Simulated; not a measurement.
# Sn2O8Ca4, PBEsol: a self-consistent calculation at fixed positions

Program: an electronic-structure code (development build), plane waves with its own PAW datasets. The cell is strained, with displaced atoms. It was generated, and needn't be a real material. It carries a charge of -1 e.

## Input

Lengths are in Å, energies in eV and positions fractional. Keys for the starting density, mixing and convergence are left out.

```yaml
crystal:
  lattice:
    - [6.153507, -0.036197, 0.028908]
    - [-0.061032, 9.186622, 0.174419]
    - [0.016411, 0.058725, 3.240378]
  atoms:
    - { symbol: Sn, position: [0.99489, 0.003429, 0.047281] }
    - { symbol: Sn, position: [0.484339, 0.499564, 0.982] }
    - { symbol: O, position: [0.343002, 0.322665, 0.011203] }
    - { symbol: O, position: [0.659354, 0.69003, 0.004898] }
    - { symbol: O, position: [0.86015, 0.194123, 0.010269] }
    - { symbol: O, position: [0.131888, 0.821819, 0.003719] }
    - { symbol: Ca, position: [0.075025, 0.315969, 0.499084] }
    - { symbol: Ca, position: [0.909095, 0.679657, 0.46992] }
    - { symbol: Ca, position: [0.58858, 0.175579, 0.507884] }
    - { symbol: Ca, position: [0.414329, 0.818287, 0.49963] }
    - { symbol: O, position: [0.228506, 0.047842, 0.514409] }
    - { symbol: O, position: [0.7913, 0.953202, 0.482637] }
    - { symbol: O, position: [0.728185, 0.43871, 0.468852] }
    - { symbol: O, position: [0.275152, 0.55545, 0.491588] }
kpoints:
  mp_grid: { grid: [3, 2, 6], shift: [0.5, 0.0, 0.0] }
magnetization:
  spin_polarized: false
scf:
  occupations: { method: fermi_dirac, width: 0.0174 }
  lower_state_search: "off"
hamiltonian:
  pseudopotentials: { kind: paw }
  xc: pbesol
total_charge: -1
basis:
  ecutwfc: 420
```

## Result

- Free energy: -23562.4988 eV per cell, -1683.0356 eV per atom (its zero depends on the PAW datasets)
- Energy extrapolated to zero smearing: -23562.4962 eV per cell
- Valence electrons: 117
- k-points at the start of the run: 20
- Spin: not polarised

Electrons near each atom are the smooth valence density's integral over a sphere (radii in Å: Sn 1.40, O 0.95, Ca 1.40). The spheres may overlap, only waves up to 11 Å⁻¹ are summed, and the values aren't ionic charges.

| Atom | Electrons |
|---|---|
| Sn 1 | 13.19 |
| Sn 2 | 12.96 |
| O 3 | 5.81 |
| O 4 | 5.72 |
| O 5 | 5.77 |
| O 6 | 5.78 |
| Ca 7 | 8.73 |
| Ca 8 | 8.75 |
| Ca 9 | 8.66 |
| Ca 10 | 8.64 |
| O 11 | 5.66 |
| O 12 | 5.75 |
| O 13 | 5.63 |
| O 14 | 5.69 |

Long-wave Fourier components of the smooth valence density, as the integral over the cell of the density times exp(-iG·r), in electrons:

| h k l | d, Å | Re | Im |
|---|---|---|---|
| 0 1 0 | 9.181 | 0.43 | -0.54 |
| 1 0 0 | 6.153 | 2.09 | 0.19 |
| 1 -1 0 | 5.142 | 19.5 | 1.76 |
| 1 1 0 | 5.081 | 19.9 | 0.52 |
| 0 2 0 | 4.591 | 4.27 | 0.56 |
| 1 -2 0 | 3.702 | -10.7 | -2.64 |
| 1 2 0 | 3.657 | 8.91 | -1.73 |
| 0 0 1 | 3.239 | -7.13 | -4.60 |
| 0 1 1 | 3.090 | -0.08 | -1.71 |
| 2 0 0 | 3.076 | 4.89 | 3.86 |
| 0 3 0 | 3.061 | 1.65 | -0.85 |
| 0 1 -1 | 3.019 | -1.75 | 1.70 |
| 2 -1 0 | 2.928 | 4.92 | -1.28 |
| 2 1 0 | 2.906 | -2.48 | -1.82 |

This state isn't known to be the ground state.
